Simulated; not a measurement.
# AsCd, r2SCAN: a self-consistent calculation at fixed positions

Program: an electronic-structure code (development build), plane waves with its own PAW datasets. The cell is a known structure type with other elements put in, at an estimated volume, with no exact symmetry. It was generated, and needn't be a real material.

## Input

Lengths are in Å, energies in eV and positions fractional. Keys for the starting density, mixing and convergence are left out.

```yaml
crystal:
  lattice:
    - [-0.05302349, 2.6206098, 2.82028415]
    - [2.68438683, -0.02394616, 2.79120682]
    - [2.70560417, 2.6127488, -0.0451625]
  atoms:
    - { symbol: As, position: [0.564065, 0.457476, 0.471924] }
    - { symbol: Cd, position: [0.047414, 0.976812, 0.992805] }
kpoints:
  mp_grid: { grid: [6, 6, 6], shift: [0.0, 0.5, 0.0] }
magnetization:
  spin_polarized: false
scf:
  occupations: { method: fermi_dirac }
  lower_state_search: "off"
hamiltonian:
  pseudopotentials: { kind: paw }
  xc: r2scan
basis:
  ecutwfc: 500
```

## Result

- Free energy: -13132.4801 eV per cell, -6566.2401 eV per atom (its zero depends on the PAW datasets)
- Energy extrapolated to zero smearing: -13132.4650 eV per cell
- Valence electrons: 35
- k-points at the start of the run: 108
- Spin: not polarised

Electrons near each atom are the smooth valence density's integral over a sphere (radii in Å: As 1.40, Cd 1.40). The spheres may overlap, only waves up to 11 Å⁻¹ are summed, and the values aren't ionic charges.

| Atom | Electrons |
|---|---|
| As 1 | 14.12 |
| Cd 2 | 18.85 |

Long-wave Fourier components of the smooth valence density, as its integral over the cell times exp(-iG·r), in electrons:

| h k l | d, Å | Re | Im |
|---|---|---|---|
| 1 0 0 | 3.177 | 3.73 | 0.00 |
| 0 0 1 | 3.164 | 3.64 | -1.20 |
| 0 1 0 | 3.135 | 3.67 | -0.74 |
| 1 1 1 | 3.098 | 3.38 | -1.89 |
| 1 1 0 | 2.828 | 22.3 | -3.26 |
| 0 1 1 | 2.721 | 20.8 | 6.38 |
| 1 0 1 | 2.628 | 20.7 | -5.09 |
| 1 0 -1 | 1.987 | 14.6 | -6.95 |
| 1 2 1 | 1.935 | 15.4 | 2.43 |
| 0 1 -1 | 1.931 | 15.6 | 1.51 |
| 2 1 1 | 1.919 | 14.4 | -5.87 |
| 1 -1 0 | 1.902 | 13.1 | -7.91 |
| 1 1 2 | 1.879 | 15.0 | 0.91 |
| 1 1 -1 | 1.701 | 1.56 | 0.39 |

This state isn't known to be the ground state.
